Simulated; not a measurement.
# Yb2Zn2Sn2, PBE: a self-consistent calculation at fixed positions

Program: an electronic-structure code (development build), plane waves with its own PAW datasets. The cell is a slab in vacuum. It was generated, and needn't be a real material.

## Input

Lengths are in Å, energies in eV and positions fractional. Keys for the starting density, mixing and convergence are left out.

```yaml
crystal:
  lattice:
    - [8.105365, 0.0, 0.0]
    - [-0.002921, -7.45116, 0.0]
    - [0.0, 0.0, 17.07873989]
  atoms:
    - { symbol: Yb, position: [0.242833, 0.254807, 0.49870296] }
    - { symbol: Yb, position: [0.255339, 0.745282, 0.5023052] }
    - { symbol: Zn, position: [0.585801, 0.062522, 0.50006897] }
    - { symbol: Zn, position: [0.925068, 0.568184, 0.50037087] }
    - { symbol: Sn, position: [0.58922, 0.478083, 0.4976948] }
    - { symbol: Sn, position: [0.926943, 0.978043, 0.50124502] }
kpoints:
  mp_grid: { grid: [3, 3, 1], shift: [0.5, 0.0, 0.0] }
magnetization:
  spin_polarized: false
scf:
  occupations: { method: fermi_dirac }
  lower_state_search: "off"
hamiltonian:
  pseudopotentials: { kind: paw }
  xc: pbe
efield:
  axis: 3
  dipole_correction: true
  amplitude: 0.095
basis:
  ecutwfc: 420
```

## Result

- Free energy: -46272.9251 eV per cell, -7712.1542 eV per atom (its zero depends on the PAW datasets)
- Energy extrapolated to zero smearing: -46272.7326 eV per cell
- Valence electrons: 100
- k-points at the start of the run: 5
- Spin: not polarised

Electrons near each atom are the smooth valence density's integral over a sphere (radii in Å: Yb 1.40, Zn 1.40, Sn 1.40). The spheres may overlap, only waves up to 11 Å⁻¹ are summed, and the values aren't ionic charges.

| Atom | Electrons |
|---|---|
| Yb 1 | 21.94 |
| Yb 2 | 21.95 |
| Zn 3 | 10.93 |
| Zn 4 | 10.97 |
| Sn 5 | 12.11 |
| Sn 6 | 12.13 |

Long-wave Fourier components of the smooth valence density, as the integral over the cell of the density times exp(-iG·r), in electrons:

| h k l | d, Å | Re | Im |
|---|---|---|---|
| 0 0 1 | 17.079 | -98.3 | 0.05 |
| 0 0 2 | 8.539 | 93.6 | -0.12 |
| 1 0 0 | 8.105 | 1.30 | -20.9 |
| 0 1 0 | 7.451 | -1.16 | 0.38 |
| 1 0 1 | 7.323 | -1.10 | 21.1 |
| 1 0 -1 | 7.323 | -1.45 | 20.6 |
| 0 1 1 | 6.830 | 0.62 | -0.12 |
| 0 1 -1 | 6.830 | 1.68 | -0.62 |
| 1 0 2 | 5.879 | 0.88 | -20.9 |
| 1 0 -2 | 5.879 | 1.54 | -19.9 |
| 0 0 3 | 5.693 | -87.1 | 0.22 |
| 0 1 2 | 5.614 | -0.08 | -0.12 |
| 0 1 -2 | 5.614 | -2.13 | 0.82 |
| 1 -1 0 | 5.487 | 2.92 | -7.77 |

This state isn't known to be the ground state.
